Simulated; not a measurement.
# Er4Ni4, r2SCAN: a self-consistent calculation at fixed positions

Program: an electronic-structure code (development build), plane waves with its own PAW datasets. The cell is strained, with displaced atoms. It was generated, and needn't be a real material.

## Input

Lengths are in Å, energies in eV and positions fractional. Keys for the starting density, mixing and convergence are left out.

```yaml
crystal:
  lattice:
    - [7.011854, 0.010311, -0.261264]
    - [0.006078, 3.972053, 0.092023]
    - [-0.202208, 0.120836, 5.364244]
  atoms:
    - { symbol: Er, position: [0.170718, 0.214604, 0.160785], spin: 3.0 }
    - { symbol: Er, position: [0.301942, 0.737588, 0.64333], spin: -3.0 }
    - { symbol: Er, position: [0.690298, 0.279955, 0.340216], spin: 3.0 }
    - { symbol: Er, position: [0.809436, 0.781809, 0.868918], spin: -3.0 }
    - { symbol: Ni, position: [0.018465, 0.211557, 0.614744], spin: 2.0 }
    - { symbol: Ni, position: [0.466546, 0.761424, 0.102998], spin: -2.0 }
    - { symbol: Ni, position: [0.518872, 0.272828, 0.88954], spin: 2.0 }
    - { symbol: Ni, position: [0.980869, 0.756867, 0.372102], spin: -2.0 }
kpoints:
  mp_grid: { grid: [3, 5, 4], shift: [0.5, 0.5, 0.0] }
magnetization:
  spin_polarized: true
scf:
  occupations: { method: fermi_dirac }
hamiltonian:
  pseudopotentials: { kind: paw }
  xc: r2scan
basis:
  ecutwfc: 500
```

## Result

- Free energy: -71782.1565 eV per cell, -8972.7696 eV per atom (its zero depends on the PAW datasets)
- Energy extrapolated to zero smearing: -71782.0437 eV per cell
- Valence electrons: 160
- k-points at the start of the run: 31
- Spin: collinear
- Total spin moment of the cell: about 0.0 μB

Electrons near each atom are the smooth valence density's integral over a sphere (radii in Å: Er 1.40, Ni 1.38). The spheres may overlap, only waves up to 11 Å⁻¹ are summed, and the values aren't ionic charges. The spin moments are the program's own, from other spheres that don't overlap.

| Atom | Electrons | Spin moment, μB |
|---|---|---|
| Er 1 | 19.98 | 2.95 |
| Er 2 | 20.02 | -2.95 |
| Er 3 | 19.99 | 2.95 |
| Er 4 | 19.93 | -2.95 |
| Ni 5 | 17.93 | -0.02 |
| Ni 6 | 17.89 | 0.01 |
| Ni 7 | 17.88 | -0.01 |
| Ni 8 | 18.01 | 0.02 |

Long-wave Fourier components of the smooth valence density, as its integral over the cell times exp(-iG·r), in electrons:

| h k l | d, Å | Re | Im |
|---|---|---|---|
| 1 0 0 | 6.997 | 3.37 | -0.76 |
| 0 0 1 | 5.349 | 3.01 | -3.65 |
| 1 0 -1 | 4.412 | -32.3 | 6.42 |
| 1 0 1 | 4.104 | -29.6 | 0.27 |
| 0 1 0 | 3.969 | 5.83 | 0.86 |
| 2 0 0 | 3.498 | 11.9 | -1.08 |
| 1 1 0 | 3.461 | 12.2 | -3.06 |
| 1 -1 0 | 3.444 | 6.61 | -1.94 |
| 0 1 1 | 3.260 | -8.59 | 2.59 |
| 0 1 -1 | 3.120 | 12.6 | 1.11 |
| 2 0 -1 | 3.034 | 25.2 | 3.19 |
| 1 -1 -1 | 3.002 | 31.1 | -1.94 |
| 1 1 1 | 2.909 | -32.4 | 3.36 |
| 1 1 -1 | 2.902 | -19.6 | -1.22 |

This state isn't known to be the ground state. An open f shell has many self-consistent states, and a run often ends in a higher one.
